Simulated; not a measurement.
# Ni2AsSbDy2, a composed functional: a self-consistent calculation at fixed positions

Program: an electronic-structure code (development build), plane waves with its own PAW datasets. The cell is a crystal's, with a point defect. It was generated, and needn't be a real material.

## Input

Lengths are in Å, energies in eV and positions fractional. Keys for the starting density, mixing and convergence are left out.

```yaml
crystal:
  lattice:
    - [-3.052226, 0.027997, 3.210565]
    - [3.005508, -0.090226, 3.163846]
    - [-0.118223, 6.298105, -0.062229]
  atoms:
    - { symbol: Ni, position: [0.978606, 0.568401, 0.293803] }
    - { symbol: Ni, position: [0.462303, 0.980422, 0.798106] }
    - { symbol: As, position: [0.986723, 0.022221, 0.979746] }
    - { symbol: Sb, position: [0.449642, 0.50257, 0.569695] }
    - { symbol: Dy, position: [0.035306, 0.064799, 0.510925] }
    - { symbol: Dy, position: [0.558064, 0.517408, 0.007074] }
kpoints:
  mp_grid: { grid: [4, 4, 3], shift: [0.5, 0.5, 0.5] }
magnetization:
  spin_polarized: false
scf:
  occupations: { method: fermi_dirac }
  lower_state_search: "off"
hamiltonian:
  pseudopotentials: { kind: paw }
  xc:
    exchange: { pbe: { weight: 1.0, kappa: 1.153, mu: 0.1202 } }
    correlation: pbe
basis:
  ecutwfc: 420
```

## Result

- Free energy: -43761.3313 eV per cell, -7293.5552 eV per atom (its zero depends on the PAW datasets)
- Energy extrapolated to zero smearing: -43760.5607 eV per cell
- Valence electrons: 106
- k-points at the start of the run: 24
- Spin: not polarised

Electrons near each atom are the smooth valence density's integral over a sphere (radii in Å: Ni 1.38, As 1.40, Sb 1.40, Dy 1.40). The spheres may overlap, only waves up to 11 Å⁻¹ are summed, and the values aren't ionic charges.

| Atom | Electrons |
|---|---|
| Ni 1 | 17.62 |
| Ni 2 | 18.01 |
| As 3 | 14.10 |
| Sb 4 | 13.37 |
| Dy 5 | 18.17 |
| Dy 6 | 18.14 |

Long-wave Fourier components of the smooth valence density, as its integral over the cell times exp(-iG·r), in electrons:

| h k l | d, Å | Re | Im |
|---|---|---|---|
| 0 0 1 | 6.294 | 2.05 | 7.56 |
| 1 0 0 | 4.424 | 2.30 | -1.97 |
| 0 1 0 | 4.355 | 0.80 | 2.44 |
| 0 1 -1 | 3.653 | -3.68 | -21.2 |
| 1 0 1 | 3.644 | -8.65 | -18.5 |
| 1 0 -1 | 3.595 | -22.4 | 39.3 |
| 0 1 1 | 3.514 | 5.80 | 29.5 |
| 1 1 0 | 3.186 | 15.2 | -12.5 |
| 0 0 2 | 3.147 | 18.6 | 7.79 |
| 1 -1 0 | 3.027 | 18.0 | -4.59 |
| 1 1 -1 | 2.866 | -4.42 | -8.98 |
| 1 1 1 | 2.820 | 10.5 | 1.53 |
| 1 -1 1 | 2.770 | -5.93 | -1.02 |
| 1 -1 -1 | 2.688 | 7.92 | -6.91 |

This state isn't known to be the ground state.
